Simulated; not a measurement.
# F11Pt2Ru2, r2SCAN: a self-consistent calculation at fixed positions

Program: an electronic-structure code (development build), plane waves with its own PAW datasets. The system is an isolated atom, molecule or cluster in a periodic box.

## Input

Lengths are in Å, energies in eV and positions fractional. Keys for the starting density, mixing and convergence are left out.

```yaml
crystal:
  lattice:
    - [13.734848, 0.0, 0.0]
    - [0.0, 14.798665, 0.0]
    - [0.0, 0.0, 13.490423]
  atoms:
    - { symbol: F, position: [0.490395132, 0.491030459, 0.472789794] }
    - { symbol: Pt, position: [0.60149494, 0.428118728, 0.410502302] }
    - { symbol: F, position: [0.509507229, 0.382352181, 0.316727408] }
    - { symbol: F, position: [0.561196874, 0.325189106, 0.493409041] }
    - { symbol: F, position: [0.69131722, 0.468086431, 0.512111661] }
    - { symbol: Ru, position: [0.364254493, 0.555407894, 0.446834433], spin: 2 }
    - { symbol: F, position: [0.424981589, 0.670135109, 0.509214314] }
    - { symbol: F, position: [0.42236067, 0.594925417, 0.314275638] }
    - { symbol: F, position: [0.637221902, 0.530604252, 0.332900934] }
    - { symbol: F, position: [0.30868278, 0.517963058, 0.577540397] }
    - { symbol: Pt, position: [0.514162901, 0.713507189, 0.605655412] }
    - { symbol: F, position: [0.309264377, 0.443629144, 0.379531319] }
    - { symbol: Ru, position: [0.506546117, 0.286492811, 0.62388202], spin: 2 }
    - { symbol: F, position: [0.623066437, 0.652352347, 0.54915643] }
    - { symbol: F, position: [0.473700633, 0.609937258, 0.685724362] }
kpoints:
  mp_grid: { grid: [1, 1, 1], shift: [0.0, 0.0, 0.0] }
magnetization:
  spin_polarized: true
scf:
  occupations: { method: fermi_dirac }
hamiltonian:
  pseudopotentials: { kind: paw }
  xc: r2scan
total_charge: 1
basis:
  ecutwfc: 500
```

## Result

- Free energy: -45734.1774 eV per cell, -3048.9452 eV per atom (its zero depends on the PAW datasets)
- Energy extrapolated to zero smearing: -45734.0808 eV per cell
- Valence electrons: 144
- k-points at the start of the run: 1
- Spin: collinear
- Total spin moment of the cell: about 4.2 μB

Electrons near each atom are the smooth valence density's integral over a sphere (radii in Å: F 0.96, Pt 1.40, Ru 1.40). The spheres may overlap, only waves up to 11 Å⁻¹ are summed, and the values aren't ionic charges. The spin moments are the program's own, from other spheres that don't overlap.

| Atom | Electrons | Spin moment, μB |
|---|---|---|
| F 1 | 6.75 | 0.01 |
| Pt 2 | 17.27 | -0.70 |
| F 3 | 6.66 | -0.15 |
| F 4 | 6.77 | 0.06 |
| F 5 | 6.65 | -0.13 |
| Ru 6 | 14.67 | 2.25 |
| F 7 | 6.78 | -0.05 |
| F 8 | 6.59 | 0.16 |
| F 9 | 6.64 | -0.13 |
| F 10 | 6.62 | 0.15 |
| Pt 11 | 16.93 | -0.56 |
| F 12 | 6.58 | 0.16 |
| Ru 13 | 14.42 | 2.08 |
| F 14 | 6.64 | -0.06 |
| F 15 | 6.62 | -0.07 |

Long-wave Fourier components of the smooth valence density, as its integral over the cell times exp(-iG·r), in electrons:

| h k l | d, Å | Re | Im |
|---|---|---|---|
| 0 1 0 | 14.799 | -98.6 | 6.97 |
| 1 0 0 | 13.735 | -112 | -0.34 |
| 0 0 1 | 13.490 | -110 | -5.70 |
| 1 1 0 | 10.067 | 81.1 | -2.48 |
| 1 -1 0 | 10.067 | 61.4 | 8.89 |
| 0 1 1 | 9.970 | 65.5 | 13.7 |
| 0 1 -1 | 9.970 | 85.9 | -24.9 |
| 1 0 1 | 9.624 | 84.5 | -0.74 |
| 1 0 -1 | 9.624 | 84.2 | 0.00 |
| 1 1 1 | 8.068 | -54.5 | -14.6 |
| 1 1 -1 | 8.068 | -68.8 | 18.8 |
| 1 -1 1 | 8.068 | -55.3 | -16.8 |
| 1 -1 -1 | 8.068 | -34.4 | 3.10 |
| 0 2 0 | 7.399 | 19.7 | -6.49 |

A later search on this cell and these settings reached a state 1.1 meV per atom lower, so the state above isn't the ground state.
